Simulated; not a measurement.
# Rb2, r2SCAN: a self-consistent calculation at fixed positions

Program: an electronic-structure code (development build), plane waves with its own PAW datasets. The system is an isolated atom, molecule or cluster in a periodic box.

## Input

Lengths are in Å, energies in eV and positions fractional. Keys for the starting density, mixing and convergence are left out.

```yaml
crystal:
  lattice:
    - [10.608867, 0.0, 0.0]
    - [0.0, 16.645948, 0.0]
    - [0.0, 0.0, 11.034364]
  atoms:
    - { symbol: Rb, position: [0.275541, 0.82281, 0.615547] }
    - { symbol: Rb, position: [0.145887, 0.516794, 0.501799] }
kpoints:
  mp_grid: { grid: [1, 1, 1], shift: [0.0, 0.0, 0.0] }
magnetization:
  spin_polarized: false
scf:
  occupations: { method: fermi_dirac, width: 0.0119 }
  lower_state_search: "off"
hamiltonian:
  pseudopotentials: { kind: paw }
  xc: r2scan
basis:
  ecutwfc: 500
```

## Result

- Free energy: -6554.7691 eV per cell, -3277.3845 eV per atom (its zero depends on the PAW datasets)
- Energy extrapolated to zero smearing: -6554.7691 eV per cell
- Valence electrons: 18
- k-points at the start of the run: 1
- Spin: not polarised

Electrons near each atom are the smooth valence density's integral over a sphere (radii in Å: Rb 1.40). The spheres may overlap, only waves up to 11 Å⁻¹ are summed, and the values aren't ionic charges.

| Atom | Electrons |
|---|---|
| Rb 1 | 7.42 |
| Rb 2 | 7.42 |

Long-wave Fourier components of the smooth valence density, as its integral over the cell times exp(-iG·r), in electrons:

| h k l | d, Å | Re | Im |
|---|---|---|---|
| 0 1 0 | 16.646 | -4.89 | 8.86 |
| 0 0 1 | 11.034 | -14.4 | 5.55 |
| 1 0 0 | 10.609 | 3.66 | -14.5 |
| 0 1 1 | 9.197 | 0.57 | -4.17 |
| 0 1 -1 | 9.197 | 10.0 | -8.42 |
| 1 1 0 | 8.946 | 2.50 | 2.33 |
| 1 -1 0 | 8.946 | -13.0 | 3.41 |
| 0 2 0 | 8.323 | 2.63 | 4.17 |
| 1 0 1 | 7.648 | 1.33 | 10.9 |
| 1 0 -1 | 7.648 | -8.72 | 12.3 |
| 1 1 1 | 6.949 | 1.90 | 0.76 |
| 1 1 -1 | 6.949 | -3.43 | -7.08 |
| 1 -1 1 | 6.949 | 11.7 | -8.43 |
| 1 -1 -1 | 6.949 | 9.00 | 1.01 |

This state isn't known to be the ground state.
